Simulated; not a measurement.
# Cd2P2S6, r2SCAN: a self-consistent calculation at fixed positions

Program: an electronic-structure code (development build), plane waves with its own PAW datasets. The cell is strained, with displaced atoms. It was generated, and needn't be a real material.

## Input

Lengths are in Å, energies in eV and positions fractional. Keys for the starting density, mixing and convergence are left out.

```yaml
crystal:
  lattice:
    - [3.039137, 5.240056, -0.246992]
    - [-3.035985, 5.238236, -0.032287]
    - [-3.261147, 1.577163, 6.268553]
  atoms:
    - { symbol: Cd, position: [0.318329, 0.364344, 0.975779] }
    - { symbol: Cd, position: [0.663912, 0.657329, 0.027119] }
    - { symbol: P, position: [0.05055, 0.894802, 0.174656] }
    - { symbol: P, position: [0.93913, 0.110746, 0.830666] }
    - { symbol: S, position: [0.772465, 0.131244, 0.262832] }
    - { symbol: S, position: [0.095768, 0.510091, 0.251663] }
    - { symbol: S, position: [0.413238, 0.834104, 0.251953] }
    - { symbol: S, position: [0.226344, 0.870522, 0.739858] }
    - { symbol: S, position: [0.906375, 0.508002, 0.743173] }
    - { symbol: S, position: [0.614691, 0.15635, 0.742129] }
kpoints:
  mp_grid: { grid: [4, 4, 3], shift: [0.5, 0.0, 0.0] }
magnetization:
  spin_polarized: false
scf:
  occupations: { method: fermi_dirac, width: 0.0872 }
  lower_state_search: "off"
hamiltonian:
  pseudopotentials: { kind: paw }
  xc: r2scan
basis:
  ecutwfc: 500
```

## Result

- Free energy: -23493.6283 eV per cell, -2349.3628 eV per atom (its zero depends on the PAW datasets)
- Energy extrapolated to zero smearing: -23493.6283 eV per cell
- Valence electrons: 86
- k-points at the start of the run: 24
- Spin: not polarised

Electrons near each atom are the smooth valence density's integral over a sphere (radii in Å: Cd 1.40, P 1.39, S 1.32). The spheres may overlap, only waves up to 11 Å⁻¹ are summed, and the values aren't ionic charges.

| Atom | Electrons |
|---|---|
| Cd 1 | 18.82 |
| Cd 2 | 18.83 |
| P 3 | 5.76 |
| P 4 | 5.85 |
| S 5 | 5.59 |
| S 6 | 5.55 |
| S 7 | 5.54 |
| S 8 | 5.56 |
| S 9 | 5.46 |
| S 10 | 5.70 |

Long-wave Fourier components of the smooth valence density, as the integral over the cell of the density times exp(-iG·r), in electrons:

| h k l | d, Å | Re | Im |
|---|---|---|---|
| 0 0 1 | 6.189 | 37.5 | -0.35 |
| 1 1 0 | 5.109 | -7.42 | 0.67 |
| 0 1 1 | 5.100 | -8.97 | 1.47 |
| 1 0 0 | 4.931 | -8.08 | -0.09 |
| 1 0 -1 | 4.748 | -13.9 | -1.88 |
| 0 1 0 | 4.504 | -13.3 | 1.86 |
| 1 1 1 | 4.458 | -13.2 | 0.46 |
| 1 1 -1 | 3.569 | -8.37 | -0.19 |
| 0 1 2 | 3.540 | -10.1 | 0.47 |
| 1 0 1 | 3.332 | -9.53 | -0.23 |
| 1 0 -2 | 3.165 | -21.4 | -1.92 |
| 0 0 2 | 3.095 | 7.88 | -0.69 |
| 1 -1 -1 | 3.032 | 21.6 | 3.91 |
| 1 2 1 | 3.027 | 23.0 | -2.03 |

This state isn't known to be the ground state.
